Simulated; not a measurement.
# OBi3, HSE06: a self-consistent calculation at fixed positions

Program: an electronic-structure code (development build), plane waves with its own PAW datasets. The cell is a known structure type with other elements put in, at an estimated volume. It was generated, and needn't be a real material.

## Input

Lengths are in Å, energies in eV and positions fractional. Keys for the starting density, mixing and convergence are left out.

```yaml
crystal:
  lattice:
    - [4.522555, 0.0, 0.0]
    - [0.0, 4.522555, 0.0]
    - [0.0, 0.0, 4.522555]
  atoms:
    - { symbol: O, position: [0.0, 0.0, 0.0] }
    - { symbol: Bi, position: [0.0, 0.5, 0.5] }
    - { symbol: Bi, position: [0.5, 0.0, 0.5] }
    - { symbol: Bi, position: [0.5, 0.5, 0.0] }
kpoints:
  mp_grid: { grid: [2, 2, 2], shift: [0, 0, 0] }
magnetization:
  spin_polarized: false
scf:
  occupations: { method: fermi_dirac, width: 0.1186 }
hamiltonian:
  pseudopotentials: { kind: paw }
  xc: hse06
basis:
  ecutwfc: 420
```

## Result

The hybrid ran on the mesh above. Its free energy and density were then corrected to a 4×4×4 mesh, by adding the change that a PBE run showed between the two meshes.

- Free energy: -37763.0982 eV per cell, -9440.7746 eV per atom (its zero depends on the PAW datasets)
- Valence electrons: 51
- k-points at the start of the run: 4
- Spin: not polarised

Electrons near each atom are the smooth valence density's integral over a sphere (radii in Å: O 0.95, Bi 1.40). The spheres may overlap, only waves up to 11 Å⁻¹ are summed, and the values aren't ionic charges.

| Atom | Electrons |
|---|---|
| O 1 | 5.37 |
| Bi 2 | 12.77 |
| Bi 3 | 12.77 |
| Bi 4 | 12.77 |

Long-wave Fourier components of the smooth valence density, as its integral over the cell times exp(-iG·r), in electrons:

| h k l | d, Å | Re | Im |
|---|---|---|---|
| 0 0 1 | 4.523 | -5.49 | 0.00 |
| 0 1 0 | 4.523 | -5.49 | 0.00 |
| 1 0 0 | 4.523 | -5.49 | 0.00 |
| 0 1 1 | 3.198 | -3.61 | 0.00 |
| 0 1 -1 | 3.198 | -3.61 | 0.00 |
| 1 0 1 | 3.198 | -3.61 | 0.00 |
| 1 0 -1 | 3.198 | -3.61 | 0.00 |
| 1 1 0 | 3.198 | -3.61 | 0.00 |
| 1 -1 0 | 3.198 | -3.61 | 0.00 |
| 1 1 1 | 2.611 | 24.0 | 0.00 |
| 1 1 -1 | 2.611 | 24.0 | 0.00 |
| 1 -1 1 | 2.611 | 24.0 | 0.00 |
| 1 -1 -1 | 2.611 | 24.0 | 0.00 |
| 0 0 2 | 2.261 | 19.6 | 0.00 |

This state isn't known to be the ground state.
